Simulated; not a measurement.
# S4O12, r2SCAN: a self-consistent calculation at fixed positions

Program: an electronic-structure code (development build), plane waves with its own PAW datasets. The cell matches entry 9010982 of the Crystallography Open Database, at 1.045 times its volume per atom.

## Input

Lengths are in Å, energies in eV and positions fractional. Keys for the starting density, mixing and convergence are left out.

```yaml
crystal:
  lattice:
    - [6.29198192, 0.0, 0.0]
    - [0.0, 4.12023332, 0.0]
    - [-3.205095, 0.0, 8.88788114]
  atoms:
    - { symbol: S, position: [0.171, 0.025, 0.294] }
    - { symbol: S, position: [0.829, 0.525, 0.206] }
    - { symbol: S, position: [0.829, 0.975, 0.706] }
    - { symbol: S, position: [0.171, 0.475, 0.794] }
    - { symbol: O, position: [0.001, 0.275, 0.169] }
    - { symbol: O, position: [0.999, 0.775, 0.331] }
    - { symbol: O, position: [0.999, 0.725, 0.831] }
    - { symbol: O, position: [0.001, 0.225, 0.669] }
    - { symbol: O, position: [0.27, 0.2, 0.431] }
    - { symbol: O, position: [0.73, 0.7, 0.069] }
    - { symbol: O, position: [0.73, 0.8, 0.569] }
    - { symbol: O, position: [0.27, 0.3, 0.931] }
    - { symbol: O, position: [0.281, 0.85, 0.207] }
    - { symbol: O, position: [0.719, 0.35, 0.293] }
    - { symbol: O, position: [0.719, 0.15, 0.793] }
    - { symbol: O, position: [0.281, 0.65, 0.707] }
kpoints:
  mp_grid: { grid: [3, 5, 2], shift: [0.0, 0.5, 0.5] }
magnetization:
  spin_polarized: false
scf:
  occupations: { method: gaussian, width: 0.0181 }
  lower_state_search: "off"
hamiltonian:
  pseudopotentials: { kind: paw }
  xc: r2scan
basis:
  ecutwfc: 500
```

## Result

- Free energy: -10432.6898 eV per cell, -652.0431 eV per atom (its zero depends on the PAW datasets)
- Energy extrapolated to zero smearing: -10432.6898 eV per cell
- Valence electrons: 96
- k-points at the start of the run: 9
- Spin: not polarised

Electrons near each atom are the smooth valence density's integral over a sphere (radii in Å: S 1.32, O 0.95). The spheres may overlap, only waves up to 11 Å⁻¹ are summed, and the values aren't ionic charges.

| Atom | Electrons |
|---|---|
| S 1 | 9.30 |
| S 2 | 9.30 |
| S 3 | 9.30 |
| S 4 | 9.30 |
| O 5 | 5.94 |
| O 6 | 5.94 |
| O 7 | 5.94 |
| O 8 | 5.94 |
| O 9 | 5.92 |
| O 10 | 5.92 |
| O 11 | 5.92 |
| O 12 | 5.92 |
| O 13 | 5.91 |
| O 14 | 5.91 |
| O 15 | 5.91 |
| O 16 | 5.91 |

Long-wave Fourier components of the smooth valence density, as its integral over the cell times exp(-iG·r), in electrons:

| h k l | d, Å | Re | Im |
|---|---|---|---|
| 1 0 0 | 5.919 | 23.3 | 0.00 |
| 0 0 2 | 4.444 | -27.5 | 0.00 |
| 1 0 -2 | 4.328 | -26.2 | 0.00 |
| 0 1 1 | 3.738 | -7.21 | 0.00 |
| 0 1 -1 | 3.738 | -7.21 | 0.00 |
| 1 1 -1 | 3.386 | 19.2 | 0.00 |
| 1 -1 -1 | 3.386 | 19.2 | 0.00 |
| 1 1 0 | 3.382 | -4.42 | 0.00 |
| 1 -1 0 | 3.382 | 4.42 | 0.00 |
| 1 0 2 | 3.086 | -2.65 | 0.00 |
| 0 1 2 | 3.021 | 6.33 | 0.00 |
| 0 1 -2 | 3.021 | -6.33 | 0.00 |
| 1 1 -2 | 2.984 | -4.46 | 0.00 |
| 1 -1 -2 | 2.984 | 4.46 | 0.00 |

This state isn't known to be the ground state.
